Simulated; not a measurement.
# CoSb, PBE +U: a self-consistent calculation at fixed positions

Program: an electronic-structure code (development build), plane waves with its own PAW datasets. The cell is a known structure type with other elements put in, at an estimated volume. It was generated, and needn't be a real material.

## Input

Lengths are in Å, energies in eV and positions fractional. Keys for the starting density, mixing and convergence are left out.

```yaml
crystal:
  lattice:
    - [0.0, 2.74432937, 2.74432937]
    - [2.74432937, 0.0, 2.74432937]
    - [2.74432937, 2.74432937, 0.0]
  atoms:
    - { symbol: Co, position: [0.0, 0.0, 0.0], spin: 4.0 }
    - { symbol: Sb, position: [0.5, 0.5, 0.5] }
kpoints:
  mp_grid: { grid: [6, 6, 6], shift: [0.0, 0.0, 0.0] }
magnetization:
  spin_polarized: true
scf:
  occupations: { method: fermi_dirac }
hamiltonian:
  pseudopotentials: { kind: paw }
  xc: pbe
  hubbard:
    projectors: all-electron-ortho-atomic
    sites: [{ species: Co, l: d, u_eff: 1.78 }]
basis:
  ecutwfc: 420
```

## Result

- Free energy: -11608.8343 eV per cell, -5804.4172 eV per atom (its zero depends on the PAW datasets)
- Energy extrapolated to zero smearing: -11608.8100 eV per cell
- Valence electrons: 32
- k-points at the start of the run: 112 (the crystal's symmetry wasn't imposed)
- Spin: collinear
- Total spin moment of the cell: about 1.6 μB

Electrons near each atom are the smooth valence density's integral over a sphere (radii in Å: Co 1.39, Sb 1.40). The spheres may overlap, only waves up to 11 Å⁻¹ are summed, and the values aren't ionic charges. The spin moments are the program's own, from other spheres that don't overlap.

| Atom | Electrons | Spin moment, μB |
|---|---|---|
| Co 1 | 16.38 | 1.67 |
| Sb 2 | 13.08 | -0.07 |

Eigenvalues of the Hubbard occupation matrices (spin up; spin down):

- Co 1 3d: 0.90 0.91 0.97 0.97 0.99; 0.10 0.33 0.75 0.95 0.95

Long-wave Fourier components of the smooth valence density, as the integral over the cell of the density times exp(-iG·r), in electrons:

| h k l | d, Å | Re | Im |
|---|---|---|---|
| 0 0 1 | 3.169 | 3.67 | 0.00 |
| 0 1 0 | 3.169 | 3.67 | 0.00 |
| 1 0 0 | 3.169 | 3.67 | 0.00 |
| 1 1 1 | 3.169 | 3.67 | 0.00 |
| 0 1 1 | 2.744 | 20.2 | 0.00 |
| 1 0 1 | 2.744 | 20.2 | 0.00 |
| 1 1 0 | 2.744 | 20.0 | 0.00 |
| 0 1 -1 | 1.940 | 15.0 | 0.00 |
| 1 0 -1 | 1.940 | 15.0 | 0.00 |
| 1 1 2 | 1.940 | 15.0 | 0.00 |
| 1 2 1 | 1.940 | 15.0 | 0.00 |
| 1 -1 0 | 1.940 | 15.0 | 0.00 |
| 2 1 1 | 1.940 | 15.0 | 0.00 |
| 1 1 -1 | 1.655 | 3.36 | 0.00 |

This state isn't known to be the ground state.
